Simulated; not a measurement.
# Rb2H4Zn, HSE06: a self-consistent calculation at fixed positions

Program: an electronic-structure code (development build), plane waves with its own PAW datasets. The cell is a known structure type with other elements put in, at an estimated volume. It was generated, and needn't be a real material. It carries a charge of +1 e.

## Input

Lengths are in Å, energies in eV and positions fractional. Keys for the starting density, mixing and convergence are left out.

```yaml
crystal:
  lattice:
    - [0.0, 4.253192, 0.0]
    - [4.253192, 0.0, 0.0]
    - [2.126596, 2.126596, -7.260056]
  atoms:
    - { symbol: Rb, position: [0.358, 0.358, 0.284] }
    - { symbol: Rb, position: [0.642, 0.642, 0.716] }
    - { symbol: H, position: [0.5, 0.0, 0.0] }
    - { symbol: H, position: [0.0, 0.5, 0.0] }
    - { symbol: Zn, position: [0.0, 0.0, 0.0] }
    - { symbol: H, position: [0.137, 0.137, 0.726] }
    - { symbol: H, position: [0.863, 0.863, 0.274] }
kpoints:
  mp_grid: { grid: [3, 3, 2], shift: [0, 0, 0] }
magnetization:
  spin_polarized: false
scf:
  occupations: { method: cold, width: 0.0886 }
hamiltonian:
  pseudopotentials: { kind: paw }
  xc: hse06
total_charge: 1
basis:
  ecutwfc: 420
```

## Result

The hybrid ran on the mesh above. Its free energy and density were then corrected to a 5×5×3 mesh, by adding the change that a PBE run showed between the two meshes.

- Free energy: -9925.0397 eV per cell, -1417.8628 eV per atom (its zero depends on the PAW datasets)
- Valence electrons: 33
- k-points at the start of the run: 8
- Spin: not polarised

Electrons near each atom are the smooth valence density's integral over a sphere (radii in Å: Rb 1.40, H 0.66, Zn 1.40). The spheres may overlap, only waves up to 11 Å⁻¹ are summed, and the values aren't ionic charges.

| Atom | Electrons |
|---|---|
| Rb 1 | 7.44 |
| Rb 2 | 7.44 |
| H 3 | 0.54 |
| H 4 | 0.54 |
| Zn 5 | 10.90 |
| H 6 | 0.55 |
| H 7 | 0.55 |

Long-wave Fourier components of the smooth valence density, as the integral over the cell of the density times exp(-iG·r), in electrons:

| h k l | d, Å | Re | Im |
|---|---|---|---|
| 0 0 1 | 7.260 | 9.62 | 0.00 |
| 0 1 0 | 4.082 | 3.61 | 0.00 |
| 0 1 1 | 4.082 | 3.61 | 0.00 |
| 1 0 0 | 4.082 | 3.61 | 0.00 |
| 1 0 1 | 4.082 | 3.61 | 0.00 |
| 0 0 2 | 3.630 | -0.31 | 0.00 |
| 0 1 2 | 3.195 | 15.5 | 0.00 |
| 0 1 -1 | 3.195 | 15.5 | 0.00 |
| 1 0 2 | 3.195 | 15.5 | 0.00 |
| 1 0 -1 | 3.195 | 15.5 | 0.00 |
| 1 1 1 | 3.007 | 16.8 | 0.00 |
| 1 -1 0 | 3.007 | 16.8 | 0.00 |
| 1 1 0 | 2.779 | 4.90 | 0.00 |
| 1 1 2 | 2.779 | 4.90 | 0.00 |

This state isn't known to be the ground state.
